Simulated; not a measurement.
# Al2LuGe2, PBE: a self-consistent calculation at fixed positions

Program: an electronic-structure code (development build), plane waves with its own PAW datasets. The cell is strained, with displaced atoms. It was generated, and needn't be a real material.

## Input

Lengths are in Å, energies in eV and positions fractional. Keys for the starting density, mixing and convergence are left out.

```yaml
crystal:
  lattice:
    - [4.160832, 0.009862, -0.013806]
    - [-2.071875, 3.643823, 0.022348]
    - [-0.021953, 0.028359, 6.615134]
  atoms:
    - { symbol: Al, position: [0.32007, 0.662796, 0.639211] }
    - { symbol: Al, position: [0.643639, 0.338669, 0.345555] }
    - { symbol: Lu, position: [0.001222, 0.985991, 0.997774] }
    - { symbol: Ge, position: [0.305223, 0.661879, 0.261449] }
    - { symbol: Ge, position: [0.667191, 0.364218, 0.735495] }
kpoints:
  mp_grid: { grid: [5, 5, 3], shift: [0.5, 0.5, 0.5] }
magnetization:
  spin_polarized: false
scf:
  occupations: { method: fermi_dirac }
  lower_state_search: "off"
hamiltonian:
  pseudopotentials: { kind: paw }
  xc: pbe
basis:
  ecutwfc: 420
```

## Result

- Free energy: -24398.8889 eV per cell, -4879.7778 eV per atom (its zero depends on the PAW datasets)
- Energy extrapolated to zero smearing: -24398.8628 eV per cell
- Valence electrons: 59
- k-points at the start of the run: 38
- Spin: not polarised

Electrons near each atom are the smooth valence density's integral over a sphere (radii in Å: Al 1.40, Lu 1.40, Ge 1.40). The spheres may overlap, only waves up to 11 Å⁻¹ are summed, and the values aren't ionic charges.

| Atom | Electrons |
|---|---|
| Al 1 | 2.27 |
| Al 2 | 2.26 |
| Lu 3 | 22.85 |
| Ge 4 | 13.34 |
| Ge 5 | 13.31 |

Long-wave Fourier components of the smooth valence density, as its integral over the cell times exp(-iG·r), in electrons:

| h k l | d, Å | Re | Im |
|---|---|---|---|
| 0 0 1 | 6.615 | 18.0 | 0.17 |
| 0 1 0 | 3.649 | 5.15 | 2.74 |
| 1 0 0 | 3.622 | 8.96 | -1.04 |
| 1 -1 0 | 3.607 | 7.82 | -3.66 |
| 0 0 2 | 3.307 | -2.59 | 0.08 |
| 0 1 1 | 3.207 | 34.4 | 0.55 |
| 0 1 -1 | 3.183 | 3.81 | 2.65 |
| 1 -1 -1 | 3.180 | 2.22 | -4.55 |
| 1 0 -1 | 3.179 | 36.1 | 1.03 |
| 1 0 1 | 3.175 | 1.47 | -1.38 |
| 1 -1 1 | 3.154 | 35.0 | 1.69 |
| 0 1 2 | 2.461 | 22.8 | 1.26 |
| 1 -1 -2 | 2.450 | 25.1 | -0.27 |
| 1 0 -2 | 2.444 | 19.6 | -0.21 |

This state isn't known to be the ground state.
